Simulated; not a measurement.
# ZnAs, PBE: a self-consistent calculation at fixed positions

Program: an electronic-structure code (development build), plane waves with its own PAW datasets. The cell is a crystal's, with a point defect. It was generated, and needn't be a real material.

## Input

Lengths are in Å, energies in eV and positions fractional. Keys for the starting density, mixing and convergence are left out.

```yaml
crystal:
  lattice:
    - [0.028853, 2.692106, 2.751052]
    - [2.735442, -0.002229, 2.782134]
    - [2.745581, 2.733327, -0.012368]
  atoms:
    - { symbol: Zn, position: [0.996773, 0.0056, 0.941875] }
    - { symbol: As, position: [0.436861, 0.551493, 0.449466] }
kpoints:
  mp_grid: { grid: [6, 6, 6], shift: [0.5, 0.0, 0.5] }
magnetization:
  spin_polarized: false
scf:
  occupations: { method: fermi_dirac }
  lower_state_search: "off"
hamiltonian:
  pseudopotentials: { kind: paw }
  xc: pbe
basis:
  ecutwfc: 420
```

## Result

- Free energy: -8174.8910 eV per cell, -4087.4455 eV per atom (its zero depends on the PAW datasets)
- Energy extrapolated to zero smearing: -8174.8745 eV per cell
- Valence electrons: 27
- k-points at the start of the run: 108
- Spin: not polarised

Electrons near each atom are the smooth valence density's integral over a sphere (radii in Å: Zn 1.40, As 1.40). The spheres may overlap, only waves up to 11 Å⁻¹ are summed, and the values aren't ionic charges.

| Atom | Electrons |
|---|---|
| Zn 1 | 11.11 |
| As 2 | 13.86 |

Long-wave Fourier components of the smooth valence density, as its integral over the cell times exp(-iG·r), in electrons:

| h k l | d, Å | Re | Im |
|---|---|---|---|
| 0 0 1 | 3.185 | -1.79 | -0.15 |
| 0 1 0 | 3.169 | -1.20 | 3.01 |
| 1 1 1 | 3.166 | -1.47 | -0.99 |
| 1 0 0 | 3.122 | -0.90 | -3.82 |
| 1 1 0 | 2.772 | 17.4 | 0.57 |
| 0 1 1 | 2.726 | 16.8 | 2.53 |
| 1 0 1 | 2.713 | 14.4 | 9.05 |
| 0 1 -1 | 1.955 | 11.3 | -6.60 |
| 1 2 1 | 1.950 | 12.9 | 2.41 |
| 1 1 2 | 1.937 | 9.92 | 8.55 |
| 1 0 -1 | 1.937 | 12.7 | -1.57 |
| 2 1 1 | 1.924 | 10.6 | 7.09 |
| 1 -1 0 | 1.909 | 11.2 | 4.81 |
| 1 2 0 | 1.674 | -0.22 | 1.21 |

This state isn't known to be the ground state.
